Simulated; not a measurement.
# FeSe4, PBEsol with spin-orbit coupling: a self-consistent calculation at fixed positions

Program: an electronic-structure code (development build), plane waves with its own PAW datasets. The cell is a known structure type with other elements put in, at an estimated volume. It was generated, and needn't be a real material.

## Input

Lengths are in Å, energies in eV and positions fractional. Keys for the starting density, mixing and convergence are left out.

```yaml
crystal:
  lattice:
    - [0.0, 5.033913, 0.0]
    - [5.033913, 0.0, 0.0]
    - [2.516956, 2.516956, -5.009221]
  atoms:
    - { symbol: Fe, position: [0.0, 0.0, 0.0], spin: 4, spin_axis: [-0.72957, 0.66252, 0.16968] }
    - { symbol: Se, position: [0.5, 0.0, 0.0] }
    - { symbol: Se, position: [0.0, 0.5, 0.0] }
    - { symbol: Se, position: [0.2277, 0.2277, 0.5446] }
    - { symbol: Se, position: [0.7723, 0.7723, 0.4554] }
kpoints:
  mp_grid: { grid: [4, 4, 4], shift: [0.0, 0.0, 0.5] }
magnetization:
  noncollinear: true
  spin_orbit: true
scf:
  occupations: { method: gaussian, width: 0.0388 }
hamiltonian:
  pseudopotentials: { kind: paw_fr }
  xc: pbesol
basis:
  ecutwfc: 420
```

## Result

- Free energy: -26144.0175 eV per cell, -5228.8035 eV per atom (its zero depends on the PAW datasets)
- Energy extrapolated to zero smearing: -26144.0151 eV per cell
- Valence electrons: 80
- k-points at the start of the run: 32
- Spin: spinor wavefunctions
- Total spin moment of the cell: about (-3.1, 0.0, 0.0) μB

Electrons near each atom are the smooth valence density's integral over a sphere (radii in Å: Fe 1.40, Se 1.40). The spheres may overlap, only waves up to 11 Å⁻¹ are summed, and the values aren't ionic charges. The spin moments are the program's own, under a smooth weight round each atom that overlaps its neighbours', so an atom can show some of a neighbour's spin and they needn't add up to the total.

| Atom | Electrons | Spin moment (x, y, z), μB |
|---|---|---|
| Fe 1 | 15.79 | -2.34, -0.01, 0.00 |
| Se 2 | 14.73 | -0.24, 0.00, 0.00 |
| Se 3 | 14.74 | -0.18, 0.00, 0.00 |
| Se 4 | 14.71 | 0.01, 0.00, 0.00 |
| Se 5 | 14.71 | 0.01, 0.00, 0.00 |

Long-wave Fourier components of the smooth valence density, as its integral over the cell times exp(-iG·r), in electrons:

| h k l | d, Å | Re | Im |
|---|---|---|---|
| 0 0 1 | 5.009 | 14.9 | 0.00 |
| 0 1 0 | 4.498 | 17.1 | 0.00 |
| 1 0 0 | 4.498 | 17.1 | 0.00 |
| 0 1 1 | 4.498 | 17.1 | 0.00 |
| 1 0 1 | 4.498 | 17.1 | 0.00 |
| 1 -1 0 | 3.559 | 12.3 | 0.00 |
| 1 1 1 | 3.559 | 12.3 | 0.00 |
| 1 1 0 | 2.902 | -30.2 | 0.00 |
| 1 -1 1 | 2.902 | -30.2 | 0.00 |
| 1 -1 -1 | 2.902 | -30.2 | 0.00 |
| 1 1 2 | 2.902 | -30.2 | 0.00 |
| 0 1 -1 | 2.783 | 2.36 | 0.00 |
| 1 0 -1 | 2.783 | 2.36 | 0.00 |
| 0 1 2 | 2.783 | 2.36 | 0.00 |

This state isn't known to be the ground state.
